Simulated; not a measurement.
# Nd2Si2Fe2, PBE with spin-orbit coupling: a self-consistent calculation at fixed positions

Program: an electronic-structure code (development build), plane waves with its own PAW datasets. The cell is a known structure type with other elements put in, at an estimated volume. It was generated, and needn't be a real material.

## Input

Lengths are in Å, energies in eV and positions fractional. Keys for the starting density, mixing and convergence are left out.

```yaml
crystal:
  lattice:
    - [4.20334178, 0.0, 0.0]
    - [0.0, 4.20334178, 0.0]
    - [0.0, 0.0, 6.81728619]
  atoms:
    - { symbol: Nd, position: [0.25, 0.25, 0.679], spin: 3, spin_axis: [1.0, 0.0, 0.0] }
    - { symbol: Nd, position: [0.75, 0.75, 0.321], spin: 3, spin_axis: [1.0, 0.0, 0.0] }
    - { symbol: Si, position: [0.25, 0.25, 0.175] }
    - { symbol: Si, position: [0.75, 0.75, 0.825] }
    - { symbol: Fe, position: [0.75, 0.25, 0.0], spin: 4, spin_axis: [1.0, 0.0, 0.0] }
    - { symbol: Fe, position: [0.25, 0.75, 0.0], spin: 4, spin_axis: [1.0, 0.0, 0.0] }
kpoints:
  mp_grid: { grid: [4, 4, 3], shift: [0.0, 0.0, 0.0] }
magnetization:
  noncollinear: true
  spin_orbit: true
scf:
  occupations: { method: cold, width: 0.0691 }
hamiltonian:
  pseudopotentials: { kind: paw_fr }
  xc: pbe
basis:
  ecutwfc: 420
```

## Result

- Free energy: -24912.3504 eV per cell, -4152.0584 eV per atom (its zero depends on the PAW datasets)
- Energy extrapolated to zero smearing: -24912.3491 eV per cell
- Valence electrons: 68
- k-points at the start of the run: 18
- Spin: spinor wavefunctions
- Total spin moment of the cell: about (6.8, 0.0, 0.0) μB

Electrons near each atom are the smooth valence density's integral over a sphere (radii in Å: Nd 1.40, Si 1.40, Fe 1.40). The spheres may overlap, only waves up to 11 Å⁻¹ are summed, and the values aren't ionic charges. The spin moments are the program's own, under a smooth weight round each atom that overlaps its neighbours', so an atom can show some of a neighbour's spin and they needn't add up to the total.

| Atom | Electrons | Spin moment (x, y, z), μB |
|---|---|---|
| Nd 1 | 11.56 | 2.97, 0.00, 0.00 |
| Nd 2 | 11.56 | 2.97, 0.00, 0.00 |
| Si 3 | 3.55 | 0.01, 0.00, 0.00 |
| Si 4 | 3.55 | 0.01, 0.00, 0.00 |
| Fe 5 | 15.89 | -0.15, 0.00, 0.00 |
| Fe 6 | 15.89 | -0.15, 0.00, 0.00 |

Long-wave Fourier components of the smooth valence density, as its integral over the cell times exp(-iG·r), in electrons:

| h k l | d, Å | Re | Im |
|---|---|---|---|
| 0 0 1 | 6.817 | 22.6 | 0.00 |
| 0 1 1 | 3.578 | 11.4 | 0.00 |
| 0 1 -1 | 3.578 | -11.4 | 0.00 |
| 1 0 1 | 3.578 | 11.4 | 0.00 |
| 1 0 -1 | 3.578 | -11.4 | 0.00 |
| 0 0 2 | 3.409 | 13.0 | 0.00 |
| 1 1 0 | 2.972 | 7.72 | 0.00 |
| 1 -1 0 | 2.972 | -7.72 | 0.00 |
| 1 1 1 | 2.724 | 25.9 | 0.00 |
| 1 1 -1 | 2.724 | 25.9 | 0.00 |
| 1 -1 1 | 2.724 | -25.9 | 0.00 |
| 1 -1 -1 | 2.724 | -25.9 | 0.00 |
| 0 1 2 | 2.647 | -9.65 | 0.00 |
| 0 1 -2 | 2.647 | 9.65 | 0.00 |

A later search on this cell and these settings reached a state 1.5 meV per atom lower, so the state above isn't the ground state. An open f shell has many self-consistent states, and a run often ends in a higher one.
